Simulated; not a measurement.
# Bi2Fe2Br2S4, r2SCAN: a self-consistent calculation at fixed positions

Program: an electronic-structure code (development build), plane waves with its own PAW datasets. The cell is a known structure type with other elements put in, then strained and with its atoms displaced. It was generated, and needn't be a real material.

## Input

Lengths are in Å, energies in eV and positions fractional. Keys for the starting density, mixing and convergence are left out.

```yaml
crystal:
  lattice:
    - [-0.011989, 3.925839, -0.029881]
    - [6.160109, -1.982309, 0.02222]
    - [0.158997, 0.070834, -9.566546]
  atoms:
    - { symbol: Bi, position: [0.336471, 0.553071, 0.301037] }
    - { symbol: Bi, position: [0.704685, 0.458579, 0.691511] }
    - { symbol: Fe, position: [0.989523, 0.016971, 0.490844] }
    - { symbol: Fe, position: [0.008795, 0.024764, 0.991563] }
    - { symbol: Br, position: [0.655618, 0.291397, 0.06062] }
    - { symbol: Br, position: [0.345804, 0.724688, 0.93663] }
    - { symbol: S, position: [0.904314, 0.85327, 0.26787] }
    - { symbol: S, position: [0.049184, 0.160546, 0.735984] }
    - { symbol: S, position: [0.352934, 0.714867, 0.547473] }
    - { symbol: S, position: [0.65925, 0.298006, 0.455932] }
kpoints:
  mp_grid: { grid: [5, 3, 2], shift: [0.5, 0.0, 0.5] }
magnetization:
  spin_polarized: false
scf:
  occupations: { method: fermi_dirac }
  lower_state_search: "off"
hamiltonian:
  pseudopotentials: { kind: paw }
  xc: r2scan
basis:
  ecutwfc: 500
```

## Result

- Free energy: -43003.9344 eV per cell, -4300.3934 eV per atom (its zero depends on the PAW datasets)
- Energy extrapolated to zero smearing: -43003.9271 eV per cell
- Valence electrons: 100
- k-points at the start of the run: 15
- Spin: not polarised

Electrons near each atom are the smooth valence density's integral over a sphere (radii in Å: Bi 1.40, Fe 1.40, Br 1.40, S 1.32). The spheres may overlap, only waves up to 11 Å⁻¹ are summed, and the values aren't ionic charges.

| Atom | Electrons |
|---|---|
| Bi 1 | 12.72 |
| Bi 2 | 12.72 |
| Fe 3 | 15.20 |
| Fe 4 | 15.00 |
| Br 5 | 6.09 |
| Br 6 | 6.06 |
| S 7 | 5.35 |
| S 8 | 5.29 |
| S 9 | 5.32 |
| S 10 | 5.38 |

Long-wave Fourier components of the smooth valence density, as its integral over the cell times exp(-iG·r), in electrons:

| h k l | d, Å | Re | Im |
|---|---|---|---|
| 0 0 1 | 9.566 | -9.15 | -0.04 |
| 0 1 0 | 6.153 | 5.85 | -2.92 |
| 0 1 1 | 5.212 | 14.6 | -1.07 |
| 0 1 -1 | 5.139 | -0.45 | -0.65 |
| 0 0 2 | 4.783 | 15.9 | 2.42 |
| 0 1 2 | 3.805 | 26.3 | 0.04 |
| 0 1 -2 | 3.748 | 38.3 | -7.65 |
| 1 -1 0 | 3.747 | 23.2 | 4.17 |
| 1 0 0 | 3.733 | 15.4 | 2.22 |
| 1 -1 1 | 3.500 | 8.53 | -3.08 |
| 1 0 1 | 3.500 | -7.12 | -0.15 |
| 1 -1 -1 | 3.477 | -12.1 | 1.65 |
| 1 0 -1 | 3.455 | 10.2 | -4.63 |
| 0 0 3 | 3.189 | 14.7 | 0.95 |

This state isn't known to be the ground state.
